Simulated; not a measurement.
# Tl4Se4, a composed functional: a self-consistent calculation at fixed positions

Program: an electronic-structure code (development build), plane waves with its own PAW datasets. The cell matches entry 1010454 of the Crystallography Open Database, at 1.019 times its volume per atom.

## Input

Lengths are in Å, energies in eV and positions fractional. Keys for the starting density, mixing and convergence are left out.

```yaml
crystal:
  lattice:
    - [-4.035372, 4.035372, 3.522145]
    - [4.035372, -4.035372, 3.522145]
    - [4.035372, 4.035372, -3.522145]
  atoms:
    - { symbol: Tl, position: [0.25, 0.25, 0.0] }
    - { symbol: Tl, position: [0.75, 0.75, 0.0] }
    - { symbol: Tl, position: [0.75, 0.25, 0.5] }
    - { symbol: Tl, position: [0.25, 0.75, 0.5] }
    - { symbol: Se, position: [0.679, 0.179, 0.858] }
    - { symbol: Se, position: [0.179, 0.321, 0.5] }
    - { symbol: Se, position: [0.321, 0.821, 0.142] }
    - { symbol: Se, position: [0.821, 0.679, 0.5] }
kpoints:
  mp_grid: { grid: [4, 4, 3], shift: [0.5, 0.5, 0.0] }
magnetization:
  spin_polarized: false
scf:
  occupations: { method: fermi_dirac, width: 0.1064 }
  lower_state_search: "off"
hamiltonian:
  pseudopotentials: { kind: paw }
  xc:
    exchange: { pbe: { weight: 1.0, kappa: 1.189, mu: 0.1781 } }
    correlation: { pbe: { weight: 1.0, beta: 0.0453 } }
basis:
  ecutwfc: 420
```

## Result

- Free energy: -67421.0340 eV per cell, -8427.6292 eV per atom (its zero depends on the PAW datasets)
- Energy extrapolated to zero smearing: -67421.0263 eV per cell
- Valence electrons: 116
- k-points at the start of the run: 16
- Spin: not polarised

Electrons near each atom are the smooth valence density's integral over a sphere (radii in Å: Tl 1.40, Se 1.40). The spheres may overlap, only waves up to 11 Å⁻¹ are summed, and the values aren't ionic charges.

| Atom | Electrons |
|---|---|
| Tl 1 | 11.14 |
| Tl 2 | 11.14 |
| Tl 3 | 11.29 |
| Tl 4 | 11.29 |
| Se 5 | 14.91 |
| Se 6 | 14.91 |
| Se 7 | 14.91 |
| Se 8 | 14.91 |

Long-wave Fourier components of the smooth valence density, as its integral over the cell times exp(-iG·r), in electrons:

| h k l | d, Å | Re | Im |
|---|---|---|---|
| 0 0 1 | 5.707 | -10.5 | 0.00 |
| 1 -1 0 | 5.707 | -10.5 | 0.00 |
| 1 -1 1 | 4.035 | 3.55 | 0.00 |
| 1 -1 -1 | 4.035 | 3.55 | 0.00 |
| 1 1 -1 | 3.522 | 16.0 | 0.00 |
| 0 1 1 | 3.212 | 31.9 | 0.00 |
| 0 1 -2 | 3.212 | -31.9 | 0.00 |
| 1 0 1 | 3.212 | -31.9 | 0.00 |
| 1 0 -2 | 3.212 | 31.9 | 0.00 |
| 1 -2 0 | 3.212 | -31.9 | 0.00 |
| 1 -2 1 | 3.212 | 31.9 | 0.00 |
| 2 -1 0 | 3.212 | 31.9 | 0.00 |
| 2 -1 -1 | 3.212 | -31.9 | 0.00 |
| 0 2 -1 | 2.997 | -8.15 | 0.00 |

This state isn't known to be the ground state.
